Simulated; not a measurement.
# Sn4Lu4Ag4, PBE: a self-consistent calculation at fixed positions

Program: an electronic-structure code (development build), plane waves with its own PAW datasets. The cell is a slab in vacuum. It was generated, and needn't be a real material.

## Input

Lengths are in Å, energies in eV and positions fractional. Keys for the starting density, mixing and convergence are left out.

```yaml
crystal:
  lattice:
    - [4.697401, 0.0, 0.0]
    - [0.008191, 7.297232, 0.0]
    - [0.0, 0.0, 17.605858]
  atoms:
    - { symbol: Sn, position: [0.862411, 0.282165, 0.106488] }
    - { symbol: Sn, position: [0.375645, 0.279199, 0.319822] }
    - { symbol: Sn, position: [0.383134, 0.795409, 0.040538] }
    - { symbol: Sn, position: [0.914182, 0.816034, 0.269998] }
    - { symbol: Lu, position: [0.408057, 0.008533, 0.191761] }
    - { symbol: Lu, position: [0.846663, 0.99808, 0.41683] }
    - { symbol: Lu, position: [0.321984, 0.546441, 0.194021] }
    - { symbol: Lu, position: [0.874064, 0.480846, 0.423617] }
    - { symbol: Ag, position: [0.942395, 0.72224, 0.122053] }
    - { symbol: Ag, position: [0.380005, 0.686477, 0.345489] }
    - { symbol: Ag, position: [0.432953, 0.179299, 0.035735] }
    - { symbol: Ag, position: [0.900248, 0.18125, 0.260991] }
kpoints:
  mp_grid: { grid: [4, 3, 1], shift: [0.0, 0.0, 0.0] }
magnetization:
  spin_polarized: false
scf:
  occupations: { method: fermi_dirac }
  lower_state_search: "off"
hamiltonian:
  pseudopotentials: { kind: paw }
  xc: pbe
basis:
  ecutwfc: 420
```

## Result

- Free energy: -113386.3905 eV per cell, -9448.8659 eV per atom (its zero depends on the PAW datasets)
- Energy extrapolated to zero smearing: -113386.2374 eV per cell
- Valence electrons: 232
- k-points at the start of the run: 7
- Spin: not polarised

Electrons near each atom are the smooth valence density's integral over a sphere (radii in Å: Sn 1.40, Lu 1.40, Ag 1.40). The spheres may overlap, only waves up to 11 Å⁻¹ are summed, and the values aren't ionic charges.

| Atom | Electrons |
|---|---|
| Sn 1 | 12.28 |
| Sn 2 | 12.42 |
| Sn 3 | 12.24 |
| Sn 4 | 12.51 |
| Lu 5 | 22.90 |
| Lu 6 | 22.68 |
| Lu 7 | 22.92 |
| Lu 8 | 22.64 |
| Ag 9 | 18.26 |
| Ag 10 | 18.12 |
| Ag 11 | 18.08 |
| Ag 12 | 18.34 |

Long-wave Fourier components of the smooth valence density, as the integral over the cell of the density times exp(-iG·r), in electrons:

| h k l | d, Å | Re | Im |
|---|---|---|---|
| 0 0 1 | 17.606 | 10.6 | -159 |
| 0 0 2 | 8.803 | -24.4 | -3.50 |
| 0 1 0 | 7.297 | 9.94 | 3.55 |
| 0 1 1 | 6.741 | 16.5 | -6.32 |
| 0 1 -1 | 6.741 | 5.68 | 4.03 |
| 0 0 3 | 5.869 | -0.39 | -38.4 |
| 0 1 2 | 5.618 | 2.45 | -9.71 |
| 0 1 -2 | 5.618 | -4.18 | 0.38 |
| 1 0 0 | 4.697 | 2.06 | -1.94 |
| 0 1 3 | 4.573 | 13.1 | -0.41 |
| 0 1 -3 | 4.573 | 0.40 | -17.3 |
| 1 0 1 | 4.539 | -38.2 | -35.4 |
| 1 0 -1 | 4.539 | -21.8 | -30.0 |
| 0 0 4 | 4.402 | -10.8 | 20.0 |

This state isn't known to be the ground state.
